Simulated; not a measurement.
# B2Ir3Er, PBE: a self-consistent calculation at fixed positions

Program: an electronic-structure code (development build), plane waves with its own PAW datasets. The cell is disordered. It was generated, and needn't be a real material.

## Input

Lengths are in Å, energies in eV and positions fractional. Keys for the starting density, mixing and convergence are left out.

```yaml
crystal:
  lattice:
    - [4.347717, 1.046038, -0.356985]
    - [0.190916, 4.538507, -0.611853]
    - [-0.524969, -0.133177, 4.67254]
  atoms:
    - { symbol: B, position: [0.812855, 0.504766, 0.785154] }
    - { symbol: B, position: [0.132619, 0.577497, 0.113544] }
    - { symbol: Ir, position: [0.18424, 0.085441, 0.892168] }
    - { symbol: Ir, position: [0.23243, 0.546212, 0.626423] }
    - { symbol: Ir, position: [0.829802, 0.321682, 0.26263] }
    - { symbol: Er, position: [0.540456, 0.930598, 0.439831] }
kpoints:
  mp_grid: { grid: [4, 4, 4], shift: [0.0, 0.0, 0.5] }
magnetization:
  spin_polarized: false
scf:
  occupations: { method: fermi_dirac }
  lower_state_search: "off"
hamiltonian:
  pseudopotentials: { kind: paw }
  xc: pbe
basis:
  ecutwfc: 420
```

## Result

- Free energy: -48202.1431 eV per cell, -8033.6905 eV per atom (its zero depends on the PAW datasets)
- Energy extrapolated to zero smearing: -48201.8474 eV per cell
- Valence electrons: 79
- k-points at the start of the run: 32
- Spin: not polarised

Electrons near each atom are the smooth valence density's integral over a sphere (radii in Å: B 1.15, Ir 1.40, Er 1.40). The spheres may overlap, only waves up to 11 Å⁻¹ are summed, and the values aren't ionic charges.

| Atom | Electrons |
|---|---|
| B 1 | 2.77 |
| B 2 | 2.66 |
| Ir 3 | 16.18 |
| Ir 4 | 16.17 |
| Ir 5 | 16.06 |
| Er 6 | 20.26 |

Long-wave Fourier components of the smooth valence density, as its integral over the cell times exp(-iG·r), in electrons:

| h k l | d, Å | Re | Im |
|---|---|---|---|
| 0 0 1 | 4.583 | -14.7 | -1.38 |
| 0 1 0 | 4.367 | 5.22 | -6.21 |
| 1 0 0 | 4.252 | -2.07 | -8.52 |
| 1 1 0 | 3.537 | -9.59 | -12.3 |
| 1 0 -1 | 3.391 | -5.96 | -9.01 |
| 0 1 -1 | 3.365 | 6.36 | -8.78 |
| 1 1 -1 | 3.165 | 18.7 | -10.9 |
| 0 1 1 | 2.991 | -4.82 | -13.0 |
| 1 0 1 | 2.900 | 35.6 | -1.03 |
| 1 -1 0 | 2.716 | -16.9 | 11.4 |
| 1 1 1 | 2.538 | 2.46 | -8.67 |
| 1 -1 -1 | 2.364 | 13.6 | -28.1 |
| 1 -1 1 | 2.310 | 17.0 | -2.44 |
| 0 0 2 | 2.291 | 2.35 | 8.70 |

This state isn't known to be the ground state.
